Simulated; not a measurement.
# DyCl2, LDA +U with spin-orbit coupling: a self-consistent calculation at fixed positions

Program: an electronic-structure code (development build), plane waves with its own PAW datasets. The cell is a known structure type with other elements put in, at an estimated volume. It was generated, and needn't be a real material.

## Input

Lengths are in Å, energies in eV and positions fractional. Keys for the starting density, mixing and convergence are left out.

```yaml
crystal:
  lattice:
    - [0.0, 3.38909415, 3.38909415]
    - [3.38909415, 0.0, 3.38909415]
    - [3.38909415, 3.38909415, 0.0]
  atoms:
    - { symbol: Dy, position: [0.0, 0.0, 0.0] }
    - { symbol: Cl, position: [0.25, 0.25, 0.25] }
    - { symbol: Cl, position: [0.75, 0.75, 0.75] }
kpoints:
  mp_grid: { grid: [5, 5, 5], shift: [0.0, 0.0, 0.0] }
magnetization:
  noncollinear: true
  spin_orbit: true
scf:
  occupations: { method: fermi_dirac }
hamiltonian:
  pseudopotentials: { kind: paw_fr }
  xc: lda
  hubbard:
    projectors: all-electron-ortho-atomic
    sites: [{ species: Dy, l: f, u_eff: 7.36 }]
basis:
  ecutwfc: 420
```

## Result

- Free energy: -12494.0771 eV per cell, -4164.6924 eV per atom (its zero depends on the PAW datasets)
- Energy extrapolated to zero smearing: -12494.0771 eV per cell
- Valence electrons: 34
- k-points at the start of the run: 10
- Spin: spinor wavefunctions, with every site's spin moment under 0.01 μB

Electrons near each atom are the smooth valence density's integral over a sphere (radii in Å: Dy 1.40, Cl 1.28). The spheres may overlap, only waves up to 11 Å⁻¹ are summed, and the values aren't ionic charges.

| Atom | Electrons |
|---|---|
| Dy 1 | 17.90 |
| Cl 2 | 6.23 |
| Cl 3 | 6.23 |

Eigenvalues of the Hubbard occupation matrices (spin and orbital together):

- Dy 1 4f: 0.00 0.00 0.00 0.00 1.00 1.00 1.00 1.00 1.00 1.00 1.00 1.00 1.00 1.00

Long-wave Fourier components of the smooth valence density, as the integral over the cell of the density times exp(-iG·r), in electrons:

| h k l | d, Å | Re | Im |
|---|---|---|---|
| 0 0 1 | 3.913 | 14.9 | 0.00 |
| 0 1 0 | 3.913 | 14.9 | 0.00 |
| 1 0 0 | 3.913 | 14.9 | 0.00 |
| 1 1 1 | 3.913 | 14.9 | 0.00 |
| 0 1 1 | 3.389 | 5.57 | 0.00 |
| 1 0 1 | 3.389 | 5.57 | 0.00 |
| 1 1 0 | 3.389 | 5.57 | 0.00 |
| 0 1 -1 | 2.397 | 15.4 | 0.00 |
| 1 0 -1 | 2.397 | 15.4 | 0.00 |
| 1 1 2 | 2.397 | 15.4 | 0.00 |
| 1 2 1 | 2.397 | 15.4 | 0.00 |
| 1 -1 0 | 2.397 | 15.4 | 0.00 |
| 2 1 1 | 2.397 | 15.4 | 0.00 |
| 1 1 -1 | 2.044 | 9.05 | 0.00 |

A later search on this cell and these settings reached a state 744 meV per atom lower, so the state above isn't the ground state. An open f shell has many self-consistent states, and a run often ends in a higher one.
